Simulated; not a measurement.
# LaCoF3, r2SCAN with spin-orbit coupling: a self-consistent calculation at fixed positions

Program: an electronic-structure code (development build), plane waves with its own PAW datasets. The cell is a known structure type with other elements put in, then strained and with its atoms displaced. It was generated, and needn't be a real material.

## Input

Lengths are in Å, energies in eV and positions fractional. Keys for the starting density, mixing and convergence are left out.

```yaml
crystal:
  lattice:
    - [4.041895, 0.005542, 0.004621]
    - [0.005542, 3.932193, 0.008891]
    - [0.004621, 0.008891, 4.03695]
  atoms:
    - { symbol: La, position: [0.989488, 0.992961, 0.897832] }
    - { symbol: Co, position: [0.593006, 0.5228, 0.510625], spin: 3, spin_axis: [-0.55434, -0.60881, -0.5675] }
    - { symbol: F, position: [0.494973, 0.530345, 0.042686] }
    - { symbol: F, position: [0.037037, 0.495919, 0.465728] }
    - { symbol: F, position: [0.459664, 0.065513, 0.496354] }
kpoints:
  mp_grid: { grid: [5, 5, 5], shift: [0.5, 0.5, 0.5] }
magnetization:
  noncollinear: true
  spin_orbit: true
scf:
  occupations: { method: methfessel_paxton, width: 0.0175 }
hamiltonian:
  pseudopotentials: { kind: paw_fr }
  xc: r2scan
basis:
  ecutwfc: 500
```

## Result

- Free energy: -13812.4963 eV per cell, -2762.4993 eV per atom (its zero depends on the PAW datasets)
- Energy extrapolated to zero smearing: -13812.4963 eV per cell
- Valence electrons: 49
- k-points at the start of the run: 125
- Spin: spinor wavefunctions
- Total spin moment of the cell: about (-0.6, -0.7, -0.6) μB

Electrons near each atom are the smooth valence density's integral over a sphere (radii in Å: La 1.40, Co 1.39, F 0.96). The spheres may overlap, only waves up to 11 Å⁻¹ are summed, and the values aren't ionic charges. The spin moments are the program's own, under a smooth weight round each atom that overlaps its neighbours', so an atom can show some of a neighbour's spin and they needn't add up to the total.

| Atom | Electrons | Spin moment (x, y, z), μB |
|---|---|---|
| La 1 | 8.22 | 0.18, 0.20, 0.19 |
| Co 2 | 17.29 | -1.01, -1.11, -1.03 |
| F 3 | 6.77 | -0.07, -0.07, -0.07 |
| F 4 | 6.82 | -0.06, -0.07, -0.07 |
| F 5 | 6.80 | -0.07, -0.07, -0.07 |

Long-wave Fourier components of the smooth valence density, as its integral over the cell times exp(-iG·r), in electrons:

| h k l | d, Å | Re | Im |
|---|---|---|---|
| 1 0 0 | 4.042 | -11.9 | 5.16 |
| 0 0 1 | 4.037 | -15.6 | 1.52 |
| 0 1 0 | 3.932 | -14.6 | 0.87 |
| 1 0 1 | 2.860 | 7.13 | -2.31 |
| 1 0 -1 | 2.853 | 9.16 | -6.19 |
| 0 1 1 | 2.823 | 10.2 | 5.30 |
| 1 1 0 | 2.822 | 7.52 | -6.69 |
| 1 -1 0 | 2.814 | 10.6 | -5.91 |
| 0 1 -1 | 2.811 | 10.2 | -2.10 |
| 1 1 1 | 2.318 | 7.50 | 6.86 |
| 1 -1 -1 | 2.311 | 3.56 | 5.50 |
| 1 1 -1 | 2.308 | 6.68 | 3.34 |
| 1 -1 1 | 2.307 | 5.06 | 9.22 |
| 2 0 0 | 2.021 | 16.5 | -8.43 |

This state isn't known to be the ground state.
